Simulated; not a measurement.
# Se4Cu2Ga2, PBE: a self-consistent calculation at fixed positions

Program: an electronic-structure code (development build), plane waves with its own PAW datasets. The cell is a crystal's, with a point defect. It was generated, and needn't be a real material.

## Input

Lengths are in Å, energies in eV and positions fractional. Keys for the starting density, mixing and convergence are left out.

```yaml
crystal:
  lattice:
    - [0.004681, 5.708357, -0.00243]
    - [5.699255, 0.004681, 0.000175]
    - [2.851797, 2.858903, -5.587366]
  atoms:
    - { symbol: Se, position: [0.986074, 0.963929, 0.025599] }
    - { symbol: Cu, position: [0.756829, 0.23433, 0.501589] }
    - { symbol: Ga, position: [0.529218, 0.487443, 0.996337] }
    - { symbol: Ga, position: [0.239428, 0.767539, 0.498274] }
    - { symbol: Se, position: [0.366157, 0.426121, 0.735442] }
    - { symbol: Se, position: [0.625353, 0.134146, 0.246923] }
    - { symbol: Se, position: [0.875241, 0.924479, 0.713587] }
    - { symbol: Cu, position: [0.137012, 0.642151, 0.234713] }
kpoints:
  mp_grid: { grid: [4, 4, 3], shift: [0.5, 0.0, 0.0] }
magnetization:
  spin_polarized: false
scf:
  occupations: { method: fermi_dirac }
  lower_state_search: "off"
hamiltonian:
  pseudopotentials: { kind: paw }
  xc: pbe
total_charge: 1
basis:
  ecutwfc: 420
```

## Result

- Free energy: -42699.8216 eV per cell, -5337.4777 eV per atom (its zero depends on the PAW datasets)
- Energy extrapolated to zero smearing: -42699.7573 eV per cell
- Valence electrons: 127
- k-points at the start of the run: 24
- Spin: not polarised

Electrons near each atom are the smooth valence density's integral over a sphere (radii in Å: Se 1.40, Cu 1.40, Ga 1.40). The spheres may overlap, only waves up to 11 Å⁻¹ are summed, and the values aren't ionic charges.

| Atom | Electrons |
|---|---|
| Se 1 | 14.91 |
| Cu 2 | 18.61 |
| Ga 3 | 12.00 |
| Ga 4 | 12.10 |
| Se 5 | 14.97 |
| Se 6 | 15.08 |
| Se 7 | 15.19 |
| Cu 8 | 18.46 |

Long-wave Fourier components of the smooth valence density, as its integral over the cell times exp(-iG·r), in electrons:

| h k l | d, Å | Re | Im |
|---|---|---|---|
| 0 0 1 | 5.586 | -6.13 | -5.65 |
| 1 0 1 | 5.085 | -2.05 | -8.68 |
| 1 0 0 | 5.082 | 6.17 | 5.30 |
| 0 1 0 | 5.077 | 3.36 | -0.48 |
| 0 1 1 | 5.077 | 0.57 | 7.19 |
| 1 1 1 | 4.037 | -0.10 | 1.97 |
| 1 -1 0 | 4.030 | -8.65 | 3.41 |
| 1 1 2 | 3.273 | 45.9 | -49.5 |
| 1 1 0 | 3.271 | 54.6 | 51.1 |
| 1 -1 1 | 3.269 | 30.3 | 40.2 |
| 1 -1 -1 | 3.267 | 48.2 | -51.6 |
| 1 0 2 | 3.120 | 2.24 | 4.90 |
| 1 0 -1 | 3.118 | 3.05 | -1.48 |
| 0 1 -1 | 3.118 | -7.05 | 7.88 |

This state isn't known to be the ground state.
